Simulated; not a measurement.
# YPd2Si2, r2SCAN: a self-consistent calculation at fixed positions

Program: an electronic-structure code (development build), plane waves with its own PAW datasets. The cell is strained, with displaced atoms. It was generated, and needn't be a real material.

## Input

Lengths are in Å, energies in eV and positions fractional. Keys for the starting density, mixing and convergence are left out.

```yaml
crystal:
  lattice:
    - [0.065555, 4.084697, 0.070683]
    - [3.869745, 0.065555, 0.062223]
    - [1.89342, 1.990803, -4.841336]
  atoms:
    - { symbol: "Y", position: [0.005254, 0.989455, 0.996886] }
    - { symbol: Pd, position: [0.745768, 0.23263, 0.49883] }
    - { symbol: Pd, position: [0.227657, 0.711247, 0.498653] }
    - { symbol: Si, position: [0.382727, 0.350209, 0.25993] }
    - { symbol: Si, position: [0.601446, 0.642134, 0.766529] }
kpoints:
  mp_grid: { grid: [5, 5, 4], shift: [0.0, 0.5, 0.5] }
magnetization:
  spin_polarized: false
scf:
  occupations: { method: fermi_dirac, width: 0.1014 }
  lower_state_search: "off"
hamiltonian:
  pseudopotentials: { kind: paw }
  xc: r2scan
basis:
  ecutwfc: 500
```

## Result

- Free energy: -19113.2990 eV per cell, -3822.6598 eV per atom (its zero depends on the PAW datasets)
- Energy extrapolated to zero smearing: -19113.2637 eV per cell
- Valence electrons: 55
- k-points at the start of the run: 50
- Spin: not polarised

Electrons near each atom are the smooth valence density's integral over a sphere (radii in Å: Y 1.40, Pd 1.40, Si 1.40). The spheres may overlap, only waves up to 11 Å⁻¹ are summed, and the values aren't ionic charges.

| Atom | Electrons |
|---|---|
| Y 1 | 8.93 |
| Pd 2 | 17.91 |
| Pd 3 | 17.91 |
| Si 4 | 4.22 |
| Si 5 | 3.97 |

Long-wave Fourier components of the smooth valence density, as its integral over the cell times exp(-iG·r), in electrons:

| h k l | d, Å | Re | Im |
|---|---|---|---|
| 0 0 1 | 4.904 | -22.2 | -0.10 |
| 1 0 0 | 3.814 | 5.33 | -0.24 |
| 1 0 1 | 3.724 | 2.66 | -0.16 |
| 0 1 0 | 3.635 | 2.54 | 0.06 |
| 0 1 1 | 3.561 | 5.34 | 1.03 |
| 1 1 1 | 2.853 | -14.7 | -5.70 |
| 1 -1 0 | 2.763 | -15.4 | 1.62 |
| 1 0 -1 | 2.595 | 4.01 | -0.21 |
| 0 1 -1 | 2.535 | 6.41 | 0.51 |
| 1 1 0 | 2.517 | 23.1 | 5.24 |
| 1 0 2 | 2.511 | 6.10 | 0.04 |
| 0 1 2 | 2.460 | 3.21 | 0.07 |
| 0 0 2 | 2.452 | 22.3 | 0.67 |
| 1 1 2 | 2.418 | 22.1 | 5.44 |

This state isn't known to be the ground state.
